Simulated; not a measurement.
# Au4Se8Na4, a composed functional: a self-consistent calculation at fixed positions

Program: an electronic-structure code (development build), plane waves with its own PAW datasets. The cell is a known structure type with other elements put in, at an estimated volume, with no exact symmetry. It was generated, and needn't be a real material.

## Input

Lengths are in Å, energies in eV and positions fractional. Keys for the starting density, mixing and convergence are left out.

```yaml
crystal:
  lattice:
    - [7.1489219, 0.01717355, -0.00435445]
    - [0.02057002, 8.56379945, 0.00279686]
    - [-1.81030255, -0.00217222, 6.61180915]
  atoms:
    - { symbol: Au, position: [0.206405, 0.651037, 0.990191] }
    - { symbol: Au, position: [0.815696, 0.139976, 0.499397] }
    - { symbol: Au, position: [0.746262, 0.382745, 0.010982] }
    - { symbol: Au, position: [0.18314, 0.901508, 0.494886] }
    - { symbol: Se, position: [0.433424, 0.803853, 0.273686] }
    - { symbol: Se, position: [0.560128, 0.348907, 0.246369] }
    - { symbol: Se, position: [0.565022, 0.182364, 0.760879] }
    - { symbol: Se, position: [0.412895, 0.672341, 0.73323] }
    - { symbol: Na, position: [0.312058, 0.367128, 0.506343] }
    - { symbol: Na, position: [0.731884, 0.844506, 0.014361] }
    - { symbol: Na, position: [0.720035, 0.634923, 0.503468] }
    - { symbol: Na, position: [0.204481, 0.10643, 0.940682] }
    - { symbol: Se, position: [0.968501, 0.5644, 0.204291] }
    - { symbol: Se, position: [0.02637, 0.095333, 0.30619] }
    - { symbol: Se, position: [0.010489, 0.398897, 0.786856] }
    - { symbol: Se, position: [0.975897, 0.925305, 0.707635] }
kpoints:
  mp_grid: { grid: [3, 2, 3], shift: [0.0, 0.5, 0.0] }
magnetization:
  spin_polarized: false
scf:
  occupations: { method: fermi_dirac }
  lower_state_search: "off"
hamiltonian:
  pseudopotentials: { kind: paw }
  xc: { exchange: { rpw86: 0.14, slater: 0.86 }, correlation: lda }
basis:
  ecutwfc: 420
```

## Result

- Free energy: -100851.6812 eV per cell, -6303.2301 eV per atom (its zero depends on the PAW datasets)
- Energy extrapolated to zero smearing: -100851.6548 eV per cell
- Valence electrons: 240
- k-points at the start of the run: 9
- Spin: not polarised

Electrons near each atom are the smooth valence density's integral over a sphere (radii in Å: Au 1.40, Se 1.40, Na 1.40). The spheres may overlap, only waves up to 11 Å⁻¹ are summed, and the values aren't ionic charges.

| Atom | Electrons |
|---|---|
| Au 1 | 17.79 |
| Au 2 | 17.92 |
| Au 3 | 17.99 |
| Au 4 | 18.05 |
| Se 5 | 14.90 |
| Se 6 | 14.99 |
| Se 7 | 14.93 |
| Se 8 | 14.89 |
| Na 9 | 8.32 |
| Na 10 | 8.21 |
| Na 11 | 8.31 |
| Na 12 | 8.34 |
| Se 13 | 15.03 |
| Se 14 | 15.45 |
| Se 15 | 14.83 |
| Se 16 | 15.22 |

Long-wave Fourier components of the smooth valence density, as the integral over the cell of the density times exp(-iG·r), in electrons:

| h k l | d, Å | Re | Im |
|---|---|---|---|
| 0 1 0 | 8.564 | -2.43 | -2.20 |
| 1 0 0 | 6.894 | 19.6 | 0.77 |
| 0 0 1 | 6.611 | -4.43 | 2.68 |
| 1 0 -1 | 5.563 | -8.63 | 1.18 |
| 1 1 0 | 5.383 | 53.0 | -11.3 |
| 1 -1 0 | 5.357 | -23.1 | -5.07 |
| 0 1 1 | 5.235 | -33.6 | 10.2 |
| 0 1 -1 | 5.231 | -39.9 | -3.11 |
| 1 1 -1 | 4.673 | -4.83 | 3.83 |
| 1 -1 -1 | 4.658 | -15.2 | -6.37 |
| 0 2 0 | 4.282 | -8.92 | 1.06 |
| 1 0 1 | 4.243 | 3.20 | 5.81 |
| 1 1 1 | 3.807 | -37.6 | 4.66 |
| 1 -1 1 | 3.797 | -38.8 | -7.91 |

This state isn't known to be the ground state.
